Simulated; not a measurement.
# Pd2FeSnS4, a composed functional: a self-consistent calculation at fixed positions

Program: an electronic-structure code (development build), plane waves with its own PAW datasets. The cell is a known structure type with other elements put in, at an estimated volume. It was generated, and needn't be a real material.

## Input

Lengths are in Å, energies in eV and positions fractional. Keys for the starting density, mixing and convergence are left out.

```yaml
crystal:
  lattice:
    - [0.0, 5.41175875, 0.0]
    - [5.41175875, 0.0, 0.0]
    - [2.70587937, 2.70587937, -5.32585847]
  atoms:
    - { symbol: Pd, position: [0.75, 0.25, 0.5] }
    - { symbol: Pd, position: [0.25, 0.75, 0.5] }
    - { symbol: Fe, position: [0.0, 0.0, 0.0] }
    - { symbol: Sn, position: [0.5, 0.5, 0.0] }
    - { symbol: S, position: [0.62593, 0.62593, 0.25976] }
    - { symbol: S, position: [0.37407, 0.88569, 0.74024] }
    - { symbol: S, position: [0.11431, 0.11431, 0.25976] }
    - { symbol: S, position: [0.88569, 0.37407, 0.74024] }
kpoints:
  mp_grid: { grid: [2, 2, 2], shift: [0, 0, 0] }
magnetization:
  spin_polarized: false
scf:
  occupations: { method: fermi_dirac }
hamiltonian:
  pseudopotentials: { kind: paw }
  xc: { preset: r2scan0, exx: 0.284 }
basis:
  ecutwfc: 500
```

## Result

The hybrid ran on the mesh above. Its free energy and density were then corrected to a 4×4×4 mesh, by adding the change that an r2SCAN run showed between the two meshes.

- Free energy: -28111.5494 eV per cell, -3513.9437 eV per atom (its zero depends on the PAW datasets)
- Valence electrons: 90
- k-points at the start of the run: 4
- Spin: not polarised

Electrons near each atom are the smooth valence density's integral over a sphere (radii in Å: Pd 1.40, Fe 1.40, Sn 1.40, S 1.32). The spheres may overlap, only waves up to 11 Å⁻¹ are summed, and the values aren't ionic charges.

| Atom | Electrons |
|---|---|
| Pd 1 | 17.70 |
| Pd 2 | 17.70 |
| Fe 3 | 15.56 |
| Sn 4 | 12.41 |
| S 5 | 5.59 |
| S 6 | 5.59 |
| S 7 | 5.59 |
| S 8 | 5.59 |

Long-wave Fourier components of the smooth valence density, as its integral over the cell times exp(-iG·r), in electrons:

| h k l | d, Å | Re | Im |
|---|---|---|---|
| 0 0 1 | 5.326 | -6.78 | 0.00 |
| 0 1 1 | 4.825 | 3.36 | 0.00 |
| 1 0 1 | 4.825 | 3.36 | 0.00 |
| 0 1 0 | 4.825 | 3.36 | 0.00 |
| 1 0 0 | 4.825 | 3.36 | 0.00 |
| 1 1 1 | 3.827 | -5.04 | 0.00 |
| 1 -1 0 | 3.827 | -5.04 | 0.00 |
| 1 1 0 | 3.108 | 43.9 | -11.0 |
| 1 1 2 | 3.108 | 43.9 | 11.0 |
| 1 -1 1 | 3.108 | 43.9 | -11.0 |
| 1 -1 -1 | 3.108 | 43.9 | 11.0 |
| 0 1 2 | 2.969 | 3.01 | 0.00 |
| 0 1 -1 | 2.969 | 3.01 | 0.00 |
| 1 0 2 | 2.969 | 3.01 | 0.00 |

This state isn't known to be the ground state.
